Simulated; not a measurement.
# Zr2Ti2As2, PBE: a self-consistent calculation at fixed positions

Program: an electronic-structure code (development build), plane waves with its own PAW datasets. The cell is disordered. It was generated, and needn't be a real material.

## Input

Lengths are in Å, energies in eV and positions fractional. Keys for the starting density, mixing and convergence are left out.

```yaml
crystal:
  lattice:
    - [4.669702, 0.201308, -0.063029]
    - [-1.295159, 4.508221, 1.042589]
    - [0.147393, -0.069384, 5.635216]
  atoms:
    - { symbol: Zr, position: [0.627697, 0.92238, 0.288421] }
    - { symbol: Zr, position: [0.242459, 0.311338, 0.391319] }
    - { symbol: Ti, position: [0.453221, 0.672295, 0.845061] }
    - { symbol: Ti, position: [0.142037, 0.0783, 0.948136] }
    - { symbol: As, position: [0.738781, 0.202728, 0.661128] }
    - { symbol: As, position: [0.872343, 0.475317, 0.062853] }
kpoints:
  mp_grid: { grid: [4, 4, 3], shift: [0.5, 0.0, 0.5] }
magnetization:
  spin_polarized: false
scf:
  occupations: { method: fermi_dirac }
  lower_state_search: "off"
hamiltonian:
  pseudopotentials: { kind: paw }
  xc: pbe
basis:
  ecutwfc: 420
```

## Result

- Free energy: -23080.2711 eV per cell, -3846.7118 eV per atom (its zero depends on the PAW datasets)
- Energy extrapolated to zero smearing: -23080.1513 eV per cell
- Valence electrons: 78
- k-points at the start of the run: 24
- Spin: not polarised

Electrons near each atom are the smooth valence density's integral over a sphere (radii in Å: Zr 1.40, Ti 1.40, As 1.40). The spheres may overlap, only waves up to 11 Å⁻¹ are summed, and the values aren't ionic charges.

| Atom | Electrons |
|---|---|
| Zr 1 | 10.16 |
| Zr 2 | 10.17 |
| Ti 3 | 10.90 |
| Ti 4 | 10.96 |
| As 5 | 14.27 |
| As 6 | 14.29 |

Long-wave Fourier components of the smooth valence density, as its integral over the cell times exp(-iG·r), in electrons:

| h k l | d, Å | Re | Im |
|---|---|---|---|
| 0 0 1 | 5.515 | 10.8 | 2.46 |
| 0 1 0 | 4.573 | -0.31 | -13.8 |
| 1 0 0 | 4.539 | -0.88 | 8.70 |
| 0 1 1 | 3.944 | -4.17 | 11.0 |
| 1 -1 0 | 3.693 | -6.12 | 10.8 |
| 1 0 1 | 3.614 | 7.06 | -5.63 |
| 1 0 -1 | 3.404 | 10.5 | 2.25 |
| 1 -1 -1 | 3.250 | 3.27 | -5.35 |
| 0 1 -1 | 3.209 | -8.88 | 6.35 |
| 1 -1 1 | 2.914 | -1.01 | -12.1 |
| 1 1 0 | 2.894 | -0.89 | -12.8 |
| 1 1 1 | 2.763 | 2.15 | 2.15 |
| 0 0 2 | 2.758 | 1.81 | 2.72 |
| 0 1 2 | 2.612 | -15.0 | 0.27 |

This state isn't known to be the ground state.
